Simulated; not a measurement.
# Ir2CB2Br, B3LYP: a self-consistent calculation at fixed positions

Program: an electronic-structure code (development build), plane waves with its own PAW datasets. The cell is a known structure type with other elements put in, at an estimated volume. It was generated, and needn't be a real material.

## Input

Lengths are in Å, energies in eV and positions fractional. Keys for the starting density, mixing and convergence are left out.

```yaml
crystal:
  lattice:
    - [0.0, 3.820194, 0.0]
    - [3.820194, 0.0, 0.0]
    - [1.910097, 1.910097, -5.139744]
  atoms:
    - { symbol: Ir, position: [0.75, 0.25, 0.5] }
    - { symbol: Ir, position: [0.25, 0.75, 0.5] }
    - { symbol: C, position: [0.0, 0.0, 0.0] }
    - { symbol: B, position: [0.145, 0.145, 0.71] }
    - { symbol: B, position: [0.855, 0.855, 0.29] }
    - { symbol: Br, position: [0.5, 0.5, 0.0] }
kpoints:
  mp_grid: { grid: [3, 3, 2], shift: [0, 0, 0] }
magnetization:
  spin_polarized: false
scf:
  occupations: { method: fermi_dirac }
hamiltonian:
  pseudopotentials: { kind: paw }
  xc: b3lyp
basis:
  ecutwfc: 420
```

## Result

The hybrid ran on the mesh above. Its free energy and density were then corrected to a 5×5×4 mesh, by adding the change that a BLYP run showed between the two meshes.

- Free energy: -27252.3649 eV per cell, -4542.0608 eV per atom (its zero depends on the PAW datasets)
- Valence electrons: 51
- k-points at the start of the run: 8
- Spin: not polarised

Electrons near each atom are the smooth valence density's integral over a sphere (radii in Å: Ir 1.40, C 1.06, B 1.15, Br 1.40). The spheres may overlap, only waves up to 11 Å⁻¹ are summed, and the values aren't ionic charges.

| Atom | Electrons |
|---|---|
| Ir 1 | 16.33 |
| Ir 2 | 16.33 |
| C 3 | 3.87 |
| B 4 | 3.55 |
| B 5 | 3.55 |
| Br 6 | 6.00 |

Long-wave Fourier components of the smooth valence density, as its integral over the cell times exp(-iG·r), in electrons:

| h k l | d, Å | Re | Im |
|---|---|---|---|
| 0 0 1 | 5.140 | -20.7 | 0.00 |
| 0 1 0 | 3.581 | 1.08 | 0.00 |
| 0 1 1 | 3.581 | 1.09 | 0.00 |
| 1 0 0 | 3.581 | 1.08 | 0.00 |
| 1 0 1 | 3.581 | 1.09 | 0.00 |
| 1 1 1 | 2.701 | -11.3 | 0.00 |
| 1 -1 0 | 2.701 | -11.3 | 0.00 |
| 0 0 2 | 2.570 | 18.6 | 0.00 |
| 0 1 2 | 2.551 | -2.13 | 0.00 |
| 0 1 -1 | 2.551 | -2.13 | 0.00 |
| 1 0 2 | 2.551 | -2.13 | 0.00 |
| 1 0 -1 | 2.551 | -2.13 | 0.00 |
| 1 1 0 | 2.391 | 18.2 | 0.00 |
| 1 1 2 | 2.391 | 18.1 | 0.00 |

This state isn't known to be the ground state.
